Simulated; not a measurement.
# La2Ag2Ge2, r2SCAN: a self-consistent calculation at fixed positions

Program: an electronic-structure code (development build), plane waves with its own PAW datasets. The cell is a known structure type with other elements put in, at an estimated volume. It was generated, and needn't be a real material.

## Input

Lengths are in Å, energies in eV and positions fractional. Keys for the starting density, mixing and convergence are left out.

```yaml
crystal:
  lattice:
    - [-2.318527, 3.71438, 3.971378]
    - [4.637053, 0.0, 0.0]
    - [2.318527, 3.71438, -3.971378]
  atoms:
    - { symbol: La, position: [0.2064, 0.7064, 0.7936] }
    - { symbol: La, position: [0.62735, 0.62735, 0.37265] }
    - { symbol: Ag, position: [0.21675, 0.00243, 0.21189] }
    - { symbol: Ag, position: [0.78811, 0.00243, 0.78325] }
    - { symbol: Ge, position: [0.64588, 0.33353, 0.97882] }
    - { symbol: Ge, position: [0.02118, 0.33353, 0.35412] }
kpoints:
  mp_grid: { grid: [4, 5, 4], shift: [0.0, 0.5, 0.0] }
magnetization:
  spin_polarized: false
scf:
  occupations: { method: gaussian, width: 0.071 }
  lower_state_search: "off"
hamiltonian:
  pseudopotentials: { kind: paw }
  xc: r2scan
basis:
  ecutwfc: 500
```

## Result

- Free energy: -36346.5094 eV per cell, -6057.7516 eV per atom (its zero depends on the PAW datasets)
- Energy extrapolated to zero smearing: -36346.5076 eV per cell
- Valence electrons: 88
- k-points at the start of the run: 27
- Spin: not polarised

Electrons near each atom are the smooth valence density's integral over a sphere (radii in Å: La 1.40, Ag 1.40, Ge 1.40). The spheres may overlap, only waves up to 11 Å⁻¹ are summed, and the values aren't ionic charges.

| Atom | Electrons |
|---|---|
| La 1 | 8.14 |
| La 2 | 8.25 |
| Ag 3 | 18.21 |
| Ag 4 | 18.21 |
| Ge 5 | 12.97 |
| Ge 6 | 12.97 |

Long-wave Fourier components of the smooth valence density, as the integral over the cell of the density times exp(-iG·r), in electrons:

| h k l | d, Å | Re | Im |
|---|---|---|---|
| 0 0 1 | 5.426 | 8.79 | -6.14 |
| 1 0 0 | 5.426 | 8.79 | 6.14 |
| 0 1 0 | 4.005 | 13.0 | -9.93 |
| 1 -1 -1 | 4.005 | 13.0 | -9.92 |
| 1 0 -1 | 3.971 | 13.4 | 9.49 |
| 0 1 1 | 3.934 | -1.82 | 0.00 |
| 1 -1 0 | 3.934 | -1.82 | 0.00 |
| 1 0 1 | 3.714 | -30.5 | 0.00 |
| 0 1 -1 | 2.795 | 11.6 | -7.93 |
| 1 1 0 | 2.795 | 11.6 | -7.93 |
| 1 -1 -2 | 2.795 | 11.7 | -7.92 |
| 2 -1 -1 | 2.795 | 11.7 | -7.92 |
| 0 1 2 | 2.723 | -17.8 | -17.0 |
| 1 1 1 | 2.723 | -17.8 | 17.0 |

This state isn't known to be the ground state.
